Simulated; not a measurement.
# Y2RbKS4, a composed functional: a self-consistent calculation at fixed positions

Program: an electronic-structure code (development build), plane waves with its own PAW datasets. The cell is a crystal's, with a point defect. It was generated, and needn't be a real material.

## Input

Lengths are in Å, energies in eV and positions fractional. Keys for the starting density, mixing and convergence are left out.

```yaml
crystal:
  lattice:
    - [6.368812, 3.615583, -0.004785]
    - [-2.056326, 3.500209, 0.016957]
    - [2.103218, 1.22933, 7.250251]
  atoms:
    - { symbol: "Y", position: [0.012914, 0.457317, 0.489429] }
    - { symbol: "Y", position: [0.535002, 0.024003, 0.499693] }
    - { symbol: Rb, position: [0.016848, 0.959169, 0.960858] }
    - { symbol: K, position: [0.486056, 0.498269, 0.00671] }
    - { symbol: S, position: [0.294182, 0.501814, 0.684832] }
    - { symbol: S, position: [0.725106, 0.013756, 0.697187] }
    - { symbol: S, position: [0.206647, 0.05757, 0.326768] }
    - { symbol: S, position: [0.761958, 0.524685, 0.300779] }
kpoints:
  mp_grid: { grid: [3, 5, 3], shift: [0.5, 0.0, 0.5] }
magnetization:
  spin_polarized: false
scf:
  occupations: { method: fermi_dirac }
  lower_state_search: "off"
hamiltonian:
  pseudopotentials: { kind: paw }
  xc: { exchange: r2scan, correlation: pbe }
total_charge: 1
basis:
  ecutwfc: 500
```

## Result

- Free energy: -16183.3806 eV per cell, -2022.9226 eV per atom (its zero depends on the PAW datasets)
- Energy extrapolated to zero smearing: -16183.2887 eV per cell
- Valence electrons: 63
- k-points at the start of the run: 23
- Spin: not polarised

Electrons near each atom are the smooth valence density's integral over a sphere (radii in Å: Y 1.40, Rb 1.40, K 1.40, S 1.32). The spheres may overlap, only waves up to 11 Å⁻¹ are summed, and the values aren't ionic charges.

| Atom | Electrons |
|---|---|
| Y 1 | 8.92 |
| Y 2 | 8.87 |
| Rb 3 | 7.48 |
| K 4 | 7.82 |
| S 5 | 5.32 |
| S 6 | 5.43 |
| S 7 | 5.48 |
| S 8 | 5.34 |

Long-wave Fourier components of the smooth valence density, as its integral over the cell times exp(-iG·r), in electrons:

| h k l | d, Å | Re | Im |
|---|---|---|---|
| 0 0 1 | 7.252 | -11.4 | 1.04 |
| 1 0 0 | 6.943 | -0.56 | 0.12 |
| 1 0 1 | 6.071 | -0.33 | -3.78 |
| 1 0 -1 | 4.369 | -1.09 | 0.47 |
| 0 1 0 | 4.059 | -0.83 | -2.65 |
| 1 0 2 | 3.739 | -0.13 | 4.49 |
| 0 0 2 | 3.626 | 12.9 | 3.06 |
| 2 0 1 | 3.610 | 2.13 | 4.60 |
| 0 1 1 | 3.555 | -2.17 | 6.62 |
| 1 -1 0 | 3.530 | 1.09 | 1.69 |
| 0 1 -1 | 3.529 | -0.60 | 1.93 |
| 1 1 0 | 3.479 | -1.29 | 2.32 |
| 2 0 0 | 3.471 | 9.63 | -4.17 |
| 1 -1 1 | 3.386 | 9.68 | -4.44 |

This state isn't known to be the ground state.
